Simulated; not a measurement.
# Y2B2O6, LDA: a self-consistent calculation at fixed positions

Program: an electronic-structure code (development build), plane waves with its own PAW datasets. The cell is a known structure type with other elements put in, then strained and with its atoms displaced. It was generated, and needn't be a real material.

## Input

Lengths are in Å, energies in eV and positions fractional. Keys for the starting density, mixing and convergence are left out.

```yaml
crystal:
  lattice:
    - [2.491406, 4.165231, 0.0065]
    - [-2.438725, 4.134816, 0.043834]
    - [-0.058794, -2.734587, 5.409866]
  atoms:
    - { symbol: "Y", position: [0.988228, 0.988666, 0.989572] }
    - { symbol: "Y", position: [0.497124, 0.500904, 0.508485] }
    - { symbol: B, position: [0.264652, 0.23751, 0.750226] }
    - { symbol: B, position: [0.757797, 0.753975, 0.266452] }
    - { symbol: O, position: [0.537129, 0.217823, 0.739668] }
    - { symbol: O, position: [0.969441, 0.511699, 0.746807] }
    - { symbol: O, position: [0.282305, 0.946906, 0.763159] }
    - { symbol: O, position: [0.486386, 0.754841, 0.262578] }
    - { symbol: O, position: [0.011768, 0.47307, 0.235817] }
    - { symbol: O, position: [0.736433, 0.024527, 0.251064] }
kpoints:
  mp_grid: { grid: [5, 5, 4], shift: [0.0, 0.0, 0.5] }
magnetization:
  spin_polarized: false
scf:
  occupations: { method: gaussian, width: 0.161 }
  lower_state_search: "off"
hamiltonian:
  pseudopotentials: { kind: paw }
  xc: lda
basis:
  ecutwfc: 420
```

## Result

- Free energy: -11137.9888 eV per cell, -1113.7989 eV per atom (its zero depends on the PAW datasets)
- Energy extrapolated to zero smearing: -11137.9888 eV per cell
- Valence electrons: 64
- k-points at the start of the run: 50
- Spin: not polarised

Electrons near each atom are the smooth valence density's integral over a sphere (radii in Å: Y 1.40, B 1.15, O 0.95). The spheres may overlap, only waves up to 11 Å⁻¹ are summed, and the values aren't ionic charges.

| Atom | Electrons |
|---|---|
| Y 1 | 9.06 |
| Y 2 | 9.14 |
| B 3 | 5.52 |
| B 4 | 6.32 |
| O 5 | 5.99 |
| O 6 | 5.87 |
| O 7 | 5.91 |
| O 8 | 5.96 |
| O 9 | 5.92 |
| O 10 | 5.98 |

Long-wave Fourier components of the smooth valence density, as the integral over the cell of the density times exp(-iG·r), in electrons:

| h k l | d, Å | Re | Im |
|---|---|---|---|
| 0 0 1 | 5.426 | -0.23 | 0.89 |
| 1 0 0 | 4.116 | -1.57 | 1.90 |
| 0 1 0 | 4.099 | 1.10 | 1.10 |
| 1 1 -1 | 4.009 | -0.39 | -0.54 |
| 1 0 -1 | 3.787 | 3.87 | 0.58 |
| 1 1 0 | 3.715 | 1.17 | 0.06 |
| 0 1 -1 | 3.714 | 3.46 | -0.46 |
| 0 1 1 | 2.956 | 18.2 | 0.83 |
| 1 0 1 | 2.933 | 19.6 | -0.68 |
| 1 1 -2 | 2.888 | 17.9 | 0.53 |
| 0 0 2 | 2.713 | -18.0 | 0.28 |
| 1 0 -2 | 2.596 | 0.62 | -0.88 |
| 1 1 1 | 2.576 | -0.18 | 0.95 |
| 0 1 -2 | 2.553 | 0.79 | -2.55 |

This state isn't known to be the ground state.
